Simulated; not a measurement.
# Ge2Te2, ωPBEh: a self-consistent calculation at fixed positions

Program: an electronic-structure code (development build), plane waves with its own PAW datasets. The cell is a crystal's, with a point defect. It was generated, and needn't be a real material.

## Input

Lengths are in Å, energies in eV and positions fractional. Keys for the starting density, mixing and convergence are left out.

```yaml
crystal:
  lattice:
    - [-2.993131, 0.060095, 2.996896]
    - [3.092851, -0.094396, 3.096617]
    - [-0.154491, 6.093416, -0.034301]
  atoms:
    - { symbol: Ge, position: [0.019842, 0.992274, 0.496942] }
    - { symbol: Te, position: [0.494242, 0.475281, 0.984406] }
    - { symbol: Ge, position: [0.033625, 0.020322, 0.005147] }
    - { symbol: Te, position: [0.498233, 0.516114, 0.508687] }
kpoints:
  mp_grid: { grid: [3, 3, 2], shift: [0, 0, 0] }
magnetization:
  spin_polarized: false
scf:
  occupations: { method: fermi_dirac }
hamiltonian:
  pseudopotentials: { kind: paw }
  xc: wpbeh
basis:
  ecutwfc: 420
```

## Result

The hybrid ran on the mesh above. Its free energy and density were then corrected to a 4×4×3 mesh, by adding the change that a PBE run showed between the two meshes.

- Free energy: -22552.3437 eV per cell, -5638.0859 eV per atom (its zero depends on the PAW datasets)
- Valence electrons: 60
- k-points at the start of the run: 10
- Spin: not polarised

Electrons near each atom are the smooth valence density's integral over a sphere (radii in Å: Ge 1.40, Te 1.40). The spheres may overlap, only waves up to 11 Å⁻¹ are summed, and the values aren't ionic charges.

| Atom | Electrons |
|---|---|
| Ge 1 | 12.52 |
| Te 2 | 14.05 |
| Ge 3 | 12.55 |
| Te 4 | 14.04 |

Long-wave Fourier components of the smooth valence density, as its integral over the cell times exp(-iG·r), in electrons:

| h k l | d, Å | Re | Im |
|---|---|---|---|
| 0 0 1 | 6.087 | -0.05 | 1.45 |
| 0 1 0 | 4.373 | -1.19 | -1.54 |
| 1 0 0 | 4.234 | -1.47 | -4.32 |
| 0 1 -1 | 3.627 | -0.02 | -2.46 |
| 1 0 1 | 3.523 | -0.15 | -3.30 |
| 0 1 1 | 3.481 | 0.11 | -6.62 |
| 1 0 -1 | 3.431 | -0.05 | 0.97 |
| 1 1 0 | 3.045 | 37.5 | -2.99 |
| 0 0 2 | 3.044 | 38.0 | 0.57 |
| 1 -1 0 | 3.039 | 37.9 | -2.53 |
| 1 -1 1 | 2.775 | 0.07 | -0.36 |
| 1 1 -1 | 2.735 | -0.39 | -0.74 |
| 1 1 1 | 2.713 | -0.86 | 0.94 |
| 1 -1 -1 | 2.666 | 0.09 | -1.97 |

This state isn't known to be the ground state.
